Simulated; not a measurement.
# Y3S3Fe2O2, r2SCAN: a self-consistent calculation at fixed positions

Program: an electronic-structure code (development build), plane waves with its own PAW datasets. The cell is a stack of two films. It was generated, and needn't be a real material.

## Input

Lengths are in Å, energies in eV and positions fractional. Keys for the starting density, mixing and convergence are left out.

```yaml
crystal:
  lattice:
    - [3.418739, 0.008493, 0.000589]
    - [-0.964816, -3.156055, -0.03609]
    - [0.002625, 0.172967, 16.295479]
  atoms:
    - { symbol: "Y", position: [0.744307, 0.031799, 0.060024] }
    - { symbol: "Y", position: [0.082174, 0.679957, 0.293387] }
    - { symbol: "Y", position: [0.42162, 0.379215, 0.53583] }
    - { symbol: S, position: [0.371983, 0.354003, 0.180536] }
    - { symbol: S, position: [0.741441, 0.024084, 0.421736] }
    - { symbol: S, position: [0.053969, 0.700986, 0.668833] }
    - { symbol: Fe, position: [0.942987, 0.937534, 0.809699], spin: 4.0 }
    - { symbol: Fe, position: [0.41612, 0.435473, 0.927605], spin: 4.0 }
    - { symbol: O, position: [0.390034, 0.440289, 0.812247] }
    - { symbol: O, position: [0.963843, 0.982037, 0.929801] }
kpoints:
  mp_grid: { grid: [6, 6, 2], shift: [0.5, 0.0, 0.5] }
magnetization:
  spin_polarized: true
scf:
  occupations: { method: fermi_dirac }
hamiltonian:
  pseudopotentials: { kind: paw }
  xc: r2scan
basis:
  ecutwfc: 500
```

## Result

- Free energy: -24413.0960 eV per cell, -2441.3096 eV per atom (its zero depends on the PAW datasets)
- Energy extrapolated to zero smearing: -24413.0153 eV per cell
- Valence electrons: 95
- k-points at the start of the run: 36
- Spin: collinear
- Total spin moment of the cell: about 7.4 μB

Electrons near each atom are the smooth valence density's integral over a sphere (radii in Å: Y 1.40, S 1.32, Fe 1.40, O 0.95). The spheres may overlap, only waves up to 11 Å⁻¹ are summed, and the values aren't ionic charges. The spin moments are the program's own, from other spheres that don't overlap.

| Atom | Electrons | Spin moment, μB |
|---|---|---|
| Y 1 | 9.02 | -0.10 |
| Y 2 | 9.01 | 0.07 |
| Y 3 | 8.90 | -0.01 |
| S 4 | 5.56 | 0.00 |
| S 5 | 5.49 | 0.01 |
| S 6 | 5.23 | 0.09 |
| Fe 7 | 15.54 | 3.42 |
| Fe 8 | 16.09 | 2.75 |
| O 9 | 5.73 | 0.33 |
| O 10 | 5.78 | 0.19 |

Long-wave Fourier components of the smooth valence density, as its integral over the cell times exp(-iG·r), in electrons:

| h k l | d, Å | Re | Im |
|---|---|---|---|
| 0 0 1 | 16.293 | 18.7 | 14.9 |
| 0 0 2 | 8.146 | 1.97 | 20.6 |
| 0 0 3 | 5.431 | -10.5 | 10.6 |
| 0 0 4 | 4.073 | 0.92 | -7.99 |
| 1 0 0 | 3.267 | 1.84 | -3.81 |
| 0 0 5 | 3.259 | -1.30 | 3.10 |
| 1 0 -1 | 3.207 | -2.67 | -1.42 |
| 1 0 1 | 3.199 | 0.17 | 4.35 |
| 0 1 0 | 3.153 | -0.60 | -1.34 |
| 0 1 -1 | 3.108 | 3.49 | -5.37 |
| 0 1 1 | 3.083 | 3.15 | -1.23 |
| 1 0 -2 | 3.039 | -19.6 | -0.72 |
| 1 0 2 | 3.026 | -14.6 | 7.51 |
| 0 1 -2 | 2.962 | -0.71 | -13.0 |

This state isn't known to be the ground state.
